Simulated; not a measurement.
# TePbIn, a composed functional: a self-consistent calculation at fixed positions

Program: an electronic-structure code (development build), plane waves with its own PAW datasets. The cell is a known structure type with other elements put in, then strained and with its atoms displaced. It was generated, and needn't be a real material.

## Input

Lengths are in Å, energies in eV and positions fractional. Keys for the starting density, mixing and convergence are left out.

```yaml
crystal:
  lattice:
    - [4.039661, 0.015979, 0.022593]
    - [-2.005992, 3.457218, 0.013391]
    - [0.035532, 0.044832, 6.26312]
  atoms:
    - { symbol: Te, position: [0.590142, 0.336532, 0.46262] }
    - { symbol: Pb, position: [0.317727, 0.58924, 0.646007] }
    - { symbol: In, position: [0.060023, 0.041091, 0.04538] }
kpoints:
  mp_grid: { grid: [3, 3, 2], shift: [0, 0, 0] }
magnetization:
  spin_polarized: false
scf:
  occupations: { method: fermi_dirac, width: 0.0344 }
hamiltonian:
  pseudopotentials: { kind: paw }
  xc: { preset: r2scan0, exx: 0.126 }
basis:
  ecutwfc: 500
```

## Result

The hybrid ran on the mesh above. Its free energy and density were then corrected to a 5×5×3 mesh, by adding the change that an r2SCAN run showed between the two meshes.

- Free energy: -24521.0600 eV per cell, -8173.6867 eV per atom (its zero depends on the PAW datasets)
- Valence electrons: 43
- k-points at the start of the run: 10
- Spin: not polarised

Electrons near each atom are the smooth valence density's integral over a sphere (radii in Å: Te 1.40, Pb 1.40, In 1.40). The spheres may overlap, only waves up to 11 Å⁻¹ are summed, and the values aren't ionic charges.

| Atom | Electrons |
|---|---|
| Te 1 | 14.71 |
| Pb 2 | 12.63 |
| In 3 | 11.30 |

Long-wave Fourier components of the smooth valence density, as its integral over the cell times exp(-iG·r), in electrons:

| h k l | d, Å | Re | Im |
|---|---|---|---|
| 0 0 1 | 6.262 | -9.89 | 3.03 |
| 1 0 0 | 3.502 | -4.62 | -5.31 |
| 1 -1 0 | 3.478 | 6.98 | -3.09 |
| 0 1 0 | 3.465 | -4.57 | -6.60 |
| 0 0 2 | 3.131 | 13.1 | -7.25 |
| 1 0 1 | 3.079 | 22.7 | -6.12 |
| 0 1 1 | 3.050 | 10.1 | -2.44 |
| 1 -1 1 | 3.044 | -0.39 | 0.92 |
| 1 -1 -1 | 3.037 | 16.5 | 6.85 |
| 1 0 -1 | 3.035 | 10.6 | -0.88 |
| 0 1 -1 | 3.014 | 21.3 | 9.61 |
| 1 0 2 | 2.354 | -8.18 | -0.45 |
| 0 1 2 | 2.340 | 7.42 | -7.85 |
| 1 -1 2 | 2.330 | 13.1 | -10.9 |

This state isn't known to be the ground state.
